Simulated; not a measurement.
# Al4O12La4, r2SCAN +U: a self-consistent calculation at fixed positions

Program: an electronic-structure code (development build), plane waves with its own PAW datasets. The cell is a crystal's, with a point defect. It was generated, and needn't be a real material.

## Input

Lengths are in Å, energies in eV and positions fractional. Keys for the starting density, mixing and convergence are left out.

```yaml
crystal:
  lattice:
    - [3.7603342, 3.7603342, 0.0]
    - [-3.7603342, 3.7603342, 0.0]
    - [0.0, 0.0, 7.52066841]
  atoms:
    - { symbol: Al, position: [0.0, 0.0, 0.0] }
    - { symbol: Al, position: [0.0, 0.0, 0.5] }
    - { symbol: Al, position: [0.5, 0.5, 0.014351079] }
    - { symbol: Al, position: [0.5, 0.5, 0.485648921] }
    - { symbol: O, position: [0.25, 0.75, 0.0] }
    - { symbol: O, position: [0.25, 0.75, 0.5] }
    - { symbol: O, position: [0.75, 0.25, 0.0] }
    - { symbol: O, position: [0.75, 0.25, 0.5] }
    - { symbol: O, position: [0.25, 0.25, 0.0] }
    - { symbol: O, position: [0.25, 0.25, 0.5] }
    - { symbol: O, position: [0.75, 0.75, 0.0] }
    - { symbol: O, position: [0.75, 0.75, 0.5] }
    - { symbol: O, position: [0.0, 0.0, 0.25] }
    - { symbol: O, position: [0.0, 0.0, 0.75] }
    - { symbol: O, position: [0.5, 0.5, 0.25] }
    - { symbol: O, position: [0.5, 0.5, 0.75], spin: 1.0 }
    - { symbol: La, position: [0.5, 0.0, 0.25] }
    - { symbol: La, position: [0.5, 0.0, 0.75] }
    - { symbol: La, position: [0.0, 0.5, 0.25] }
    - { symbol: La, position: [0.0, 0.5, 0.75] }
kpoints:
  mp_grid: { grid: [4, 4, 3], shift: [0.0, 0.0, 0.5] }
magnetization:
  spin_polarized: true
scf:
  occupations: { method: fermi_dirac, width: 0.0434 }
hamiltonian:
  pseudopotentials: { kind: paw }
  xc: r2scan
  hubbard:
    projectors: all-electron-ortho-atomic
    sites: [{ species: O, l: p, u_eff: 5.55 }]
basis:
  ecutwfc: 500
total_charge: 1
```

## Result

- Free energy: -34070.2172 eV per cell, -1703.5109 eV per atom (its zero depends on the PAW datasets)
- Energy extrapolated to zero smearing: -34070.2172 eV per cell
- Valence electrons: 127
- k-points at the start of the run: 26 (the crystal's symmetry wasn't imposed)
- Spin: collinear
- Total spin moment of the cell: about 1.0 μB

Electrons near each atom are the smooth valence density's integral over a sphere (radii in Å: Al 1.40, O 0.95, La 1.40). The spheres may overlap, only waves up to 11 Å⁻¹ are summed, and the values aren't ionic charges. The spin moments are the program's own, from other spheres that don't overlap.

| Atom | Electrons | Spin moment, μB |
|---|---|---|
| Al 1 | 4.14 | 0.00 |
| Al 2 | 4.14 | 0.00 |
| Al 3 | 4.23 | 0.00 |
| Al 4 | 4.23 | 0.00 |
| O 5 | 5.93 | 0.00 |
| O 6 | 5.93 | 0.00 |
| O 7 | 5.93 | 0.00 |
| O 8 | 5.93 | 0.00 |
| O 9 | 5.92 | 0.04 |
| O 10 | 5.92 | 0.04 |
| O 11 | 5.92 | 0.04 |
| O 12 | 5.92 | 0.04 |
| O 13 | 5.92 | 0.02 |
| O 14 | 5.92 | 0.01 |
| O 15 | 6.00 | 0.00 |
| O 16 | 5.63 | 0.73 |
| La 17 | 8.04 | 0.00 |
| La 18 | 8.04 | 0.00 |
| La 19 | 8.04 | 0.00 |
| La 20 | 8.04 | 0.00 |

Long-wave Fourier components of the smooth valence density, as its integral over the cell times exp(-iG·r), in electrons:

| h k l | d, Å | Re | Im |
|---|---|---|---|
| 0 0 1 | 7.521 | 0.00 | -0.59 |
| 0 1 0 | 5.318 | 0.27 | 0.00 |
| 1 0 0 | 5.318 | 0.27 | 0.00 |
| 0 1 1 | 4.342 | 0.00 | 0.50 |
| 0 1 -1 | 4.342 | 0.00 | -0.50 |
| 1 0 1 | 4.342 | 0.00 | 0.50 |
| 1 0 -1 | 4.342 | 0.00 | -0.50 |
| 0 0 2 | 3.760 | 2.81 | 0.00 |
| 1 1 0 | 3.760 | 2.38 | 0.00 |
| 1 -1 0 | 3.760 | 2.13 | 0.00 |
| 1 1 1 | 3.363 | 0.00 | -0.31 |
| 1 1 -1 | 3.363 | 0.00 | 0.31 |
| 1 -1 1 | 3.363 | 0.00 | -0.43 |
| 1 -1 -1 | 3.363 | 0.00 | 0.43 |

This state isn't known to be the ground state.
